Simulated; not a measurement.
# Si2Ni2Y, PBE: a self-consistent calculation at fixed positions

Program: an electronic-structure code (development build), plane waves with its own PAW datasets. The cell is strained, with displaced atoms. It was generated, and needn't be a real material.

## Input

Lengths are in Å, energies in eV and positions fractional. Keys for the starting density, mixing and convergence are left out.

```yaml
crystal:
  lattice:
    - [0.028919, 3.97001, 0.05035]
    - [3.988059, 0.028919, -0.010005]
    - [2.020556, 1.938737, -4.670088]
  atoms:
    - { symbol: Si, position: [0.379552, 0.377065, 0.249771] }
    - { symbol: Si, position: [0.615114, 0.633495, 0.743882] }
    - { symbol: Ni, position: [0.76426, 0.275857, 0.489408] }
    - { symbol: Ni, position: [0.253694, 0.711673, 0.49866] }
    - { symbol: "Y", position: [0.998666, 0.001412, 0.015502] }
kpoints:
  mp_grid: { grid: [5, 5, 4], shift: [0.5, 0.0, 0.5] }
magnetization:
  spin_polarized: false
scf:
  occupations: { method: fermi_dirac }
  lower_state_search: "off"
hamiltonian:
  pseudopotentials: { kind: paw }
  xc: pbe
basis:
  ecutwfc: 420
```

## Result

- Free energy: -16803.8813 eV per cell, -3360.7763 eV per atom (its zero depends on the PAW datasets)
- Energy extrapolated to zero smearing: -16803.8412 eV per cell
- Valence electrons: 55
- k-points at the start of the run: 50
- Spin: not polarised

Electrons near each atom are the smooth valence density's integral over a sphere (radii in Å: Si 1.40, Ni 1.38, Y 1.40). The spheres may overlap, only waves up to 11 Å⁻¹ are summed, and the values aren't ionic charges.

| Atom | Electrons |
|---|---|
| Si 1 | 3.88 |
| Si 2 | 3.77 |
| Ni 3 | 18.07 |
| Ni 4 | 18.09 |
| Y 5 | 8.94 |

Long-wave Fourier components of the smooth valence density, as its integral over the cell times exp(-iG·r), in electrons:

| h k l | d, Å | Re | Im |
|---|---|---|---|
| 0 0 1 | 4.689 | -24.1 | -1.97 |
| 1 0 0 | 3.689 | 4.89 | -0.05 |
| 0 1 1 | 3.677 | 9.08 | -0.27 |
| 0 1 0 | 3.663 | -1.91 | -0.22 |
| 1 0 1 | 3.622 | 4.01 | -0.65 |
| 1 1 1 | 2.834 | -19.3 | -1.00 |
| 1 -1 0 | 2.793 | -19.3 | 2.67 |
| 1 0 -1 | 2.487 | 3.28 | 0.58 |
| 0 1 2 | 2.467 | 1.21 | -1.22 |
| 0 1 -1 | 2.454 | 10.3 | 0.31 |
| 1 1 0 | 2.441 | 27.6 | -0.40 |
| 1 0 2 | 2.426 | 3.95 | -0.69 |
| 1 -1 -1 | 2.423 | 27.6 | -2.74 |
| 1 1 2 | 2.410 | 27.4 | 0.61 |

This state isn't known to be the ground state.
